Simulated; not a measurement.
# BiCl4N, a composed functional: a self-consistent calculation at fixed positions

Program: an electronic-structure code (development build), plane waves with its own PAW datasets. The cell is a known structure type with other elements put in, at an estimated volume, with no exact symmetry. It was generated, and needn't be a real material.

## Input

Lengths are in Å, energies in eV and positions fractional. Keys for the starting density, mixing and convergence are left out.

```yaml
crystal:
  lattice:
    - [8.702608, 0.0, 0.0]
    - [0.018229, 8.705741, 0.0]
    - [-0.012658, -0.006676, 4.265077]
  atoms:
    - { symbol: Bi, position: [0.0, 0.0, 0.0] }
    - { symbol: Cl, position: [0.075, 0.268, 0.07] }
    - { symbol: Cl, position: [0.741, 0.071, 0.062] }
    - { symbol: Cl, position: [0.266, 0.938, 0.061] }
    - { symbol: "N", position: [0.013, 0.003, 0.611] }
    - { symbol: Cl, position: [0.934, 0.74, 0.06] }
kpoints:
  mp_grid: { grid: [2, 2, 4], shift: [0.5, 0.5, 0.0] }
magnetization:
  spin_polarized: false
scf:
  occupations: { method: fermi_dirac, width: 0.0808 }
  lower_state_search: "off"
hamiltonian:
  pseudopotentials: { kind: paw }
  xc: { exchange: r2scan, correlation: pbe }
basis:
  ecutwfc: 500
```

## Result

- Free energy: -17122.3342 eV per cell, -2853.7224 eV per atom (its zero depends on the PAW datasets)
- Energy extrapolated to zero smearing: -17122.2301 eV per cell
- Valence electrons: 48
- k-points at the start of the run: 8
- Spin: not polarised

Electrons near each atom are the smooth valence density's integral over a sphere (radii in Å: Bi 1.40, Cl 1.28, N 1.02). The spheres may overlap, only waves up to 11 Å⁻¹ are summed, and the values aren't ionic charges.

| Atom | Electrons |
|---|---|
| Bi 1 | 13.72 |
| Cl 2 | 6.16 |
| Cl 3 | 6.23 |
| Cl 4 | 6.19 |
| N 5 | 5.04 |
| Cl 6 | 6.23 |

Long-wave Fourier components of the smooth valence density, as its integral over the cell times exp(-iG·r), in electrons:

| h k l | d, Å | Re | Im |
|---|---|---|---|
| 0 1 0 | 8.706 | 28.9 | -0.40 |
| 1 0 0 | 8.703 | 28.9 | -0.71 |
| 1 1 0 | 6.161 | 14.8 | -0.34 |
| 1 -1 0 | 6.148 | 15.3 | -0.33 |
| 0 2 0 | 4.353 | 11.3 | -0.04 |
| 2 0 0 | 4.351 | 10.8 | -0.60 |
| 0 0 1 | 4.265 | 25.3 | -5.01 |
| 1 2 0 | 3.896 | 12.3 | -0.36 |
| 2 1 0 | 3.895 | -2.92 | 0.55 |
| 1 -2 0 | 3.890 | -2.53 | -0.62 |
| 2 -1 0 | 3.889 | 12.3 | -0.68 |
| 1 0 -1 | 3.834 | 13.4 | 0.62 |
| 0 1 -1 | 3.833 | 13.9 | 0.32 |
| 0 1 1 | 3.828 | 13.2 | -0.35 |

This state isn't known to be the ground state.
